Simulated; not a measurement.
# Hg2Pd4, a composed functional: a self-consistent calculation at fixed positions

Program: an electronic-structure code (development build), plane waves with its own PAW datasets. The cell is a known structure type with other elements put in, at an estimated volume. It was generated, and needn't be a real material.

## Input

Lengths are in Å, energies in eV and positions fractional. Keys for the starting density, mixing and convergence are left out.

```yaml
crystal:
  lattice:
    - [0.0, 3.73921982, 3.73921982]
    - [3.73921982, 0.0, 3.73921982]
    - [3.73921982, 3.73921982, 0.0]
  atoms:
    - { symbol: Hg, position: [0.0, 0.0, 0.0] }
    - { symbol: Hg, position: [0.25, 0.25, 0.25] }
    - { symbol: Pd, position: [0.625, 0.625, 0.625] }
    - { symbol: Pd, position: [0.125, 0.625, 0.625] }
    - { symbol: Pd, position: [0.625, 0.625, 0.125] }
    - { symbol: Pd, position: [0.625, 0.125, 0.625] }
kpoints:
  mp_grid: { grid: [4, 4, 4], shift: [0.0, 0.0, 0.0] }
magnetization:
  spin_polarized: false
scf:
  occupations: { method: fermi_dirac, width: 0.1275 }
  lower_state_search: "off"
hamiltonian:
  pseudopotentials: { kind: paw }
  xc: { exchange: { rpbe: 0.7, pbe: 0.3 }, correlation: pbe }
basis:
  ecutwfc: 420
```

## Result

- Free energy: -55560.1394 eV per cell, -9260.0232 eV per atom (its zero depends on the PAW datasets)
- Energy extrapolated to zero smearing: -55560.0065 eV per cell
- Valence electrons: 112
- k-points at the start of the run: 8
- Spin: not polarised

Electrons near each atom are the smooth valence density's integral over a sphere (radii in Å: Hg 1.40, Pd 1.40). The spheres may overlap, only waves up to 11 Å⁻¹ are summed, and the values aren't ionic charges.

| Atom | Electrons |
|---|---|
| Hg 1 | 18.46 |
| Hg 2 | 18.46 |
| Pd 3 | 17.38 |
| Pd 4 | 17.38 |
| Pd 5 | 17.38 |
| Pd 6 | 17.38 |

Long-wave Fourier components of the smooth valence density, as its integral over the cell times exp(-iG·r), in electrons:

| h k l | d, Å | Re | Im |
|---|---|---|---|
| 0 0 1 | 4.318 | -4.74 | 4.74 |
| 0 1 0 | 4.318 | -4.74 | 4.74 |
| 1 0 0 | 4.318 | -4.74 | 4.74 |
| 1 1 1 | 4.318 | -4.74 | -4.74 |
| 0 1 -1 | 2.644 | 22.2 | 0.00 |
| 1 0 -1 | 2.644 | 22.2 | 0.00 |
| 1 1 2 | 2.644 | 22.2 | 0.00 |
| 1 2 1 | 2.644 | 22.2 | 0.00 |
| 1 -1 0 | 2.644 | 22.2 | 0.00 |
| 2 1 1 | 2.644 | 22.2 | 0.00 |
| 0 1 2 | 2.255 | 21.6 | 21.6 |
| 0 2 1 | 2.255 | 21.6 | 21.6 |
| 1 0 2 | 2.255 | 21.6 | 21.6 |
| 1 1 -1 | 2.255 | 21.6 | -21.6 |

This state isn't known to be the ground state.
